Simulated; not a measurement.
# TeNiY2O5, a composed functional: a self-consistent calculation at fixed positions

Program: an electronic-structure code (development build), plane waves with its own PAW datasets. The cell is a known structure type with other elements put in, then strained and with its atoms displaced. It was generated, and needn't be a real material.

## Input

Lengths are in Å, energies in eV and positions fractional. Keys for the starting density, mixing and convergence are left out.

```yaml
crystal:
  lattice:
    - [0.027208, 5.745294, 0.011517]
    - [3.73845, 0.017755, 0.008292]
    - [1.870354, 2.870218, -5.679228]
  atoms:
    - { symbol: Te, position: [0.038444, 0.993772, 0.988941] }
    - { symbol: Ni, position: [0.530188, 0.522429, 0.963189] }
    - { symbol: "Y", position: [0.674587, 0.165458, 0.580709] }
    - { symbol: "Y", position: [0.338571, 0.833638, 0.363452] }
    - { symbol: O, position: [0.138531, 0.362922, 0.301039] }
    - { symbol: O, position: [0.559453, 0.371241, 0.314757] }
    - { symbol: O, position: [0.938537, 0.661914, 0.665914] }
    - { symbol: O, position: [0.412181, 0.663134, 0.681928] }
    - { symbol: O, position: [0.485765, 0.927957, 0.006549] }
kpoints:
  mp_grid: { grid: [4, 5, 3], shift: [0.5, 0.5, 0.5] }
magnetization:
  spin_polarized: false
scf:
  occupations: { method: methfessel_paxton, width: 0.041 }
  lower_state_search: "off"
hamiltonian:
  pseudopotentials: { kind: paw }
  xc: { exchange: { pbe: 0.49, rpbe: 0.51 }, correlation: pbe }
basis:
  ecutwfc: 420
```

## Result

- Free energy: -23373.8920 eV per cell, -2597.0991 eV per atom (its zero depends on the PAW datasets)
- Energy extrapolated to zero smearing: -23373.8919 eV per cell
- Valence electrons: 86
- k-points at the start of the run: 30
- Spin: not polarised

Electrons near each atom are the smooth valence density's integral over a sphere (radii in Å: Te 1.40, Ni 1.38, Y 1.40, O 0.95). The spheres may overlap, only waves up to 11 Å⁻¹ are summed, and the values aren't ionic charges.

| Atom | Electrons |
|---|---|
| Te 1 | 13.70 |
| Ni 2 | 18.40 |
| Y 3 | 9.09 |
| Y 4 | 9.37 |
| O 5 | 5.57 |
| O 6 | 5.74 |
| O 7 | 5.53 |
| O 8 | 5.66 |
| O 9 | 5.87 |

Long-wave Fourier components of the smooth valence density, as its integral over the cell times exp(-iG·r), in electrons:

| h k l | d, Å | Re | Im |
|---|---|---|---|
| 0 0 1 | 5.689 | 12.5 | 1.57 |
| 1 0 0 | 5.137 | -17.9 | -3.26 |
| 1 0 1 | 5.120 | -12.5 | -1.24 |
| 0 1 0 | 3.556 | -4.91 | 5.73 |
| 0 1 1 | 3.547 | -7.20 | 2.46 |
| 1 0 -1 | 3.171 | 3.65 | -0.81 |
| 1 0 2 | 3.159 | 1.46 | -1.97 |
| 1 1 1 | 3.147 | 10.2 | -6.56 |
| 1 -1 0 | 3.120 | 9.29 | -0.88 |
| 2 0 1 | 2.873 | 18.5 | -2.45 |
| 0 0 2 | 2.845 | 15.2 | 6.16 |
| 1 1 0 | 2.761 | 21.9 | -5.99 |
| 1 1 2 | 2.747 | 25.6 | 1.29 |
| 1 -1 1 | 2.737 | 24.0 | 1.06 |

This state isn't known to be the ground state.
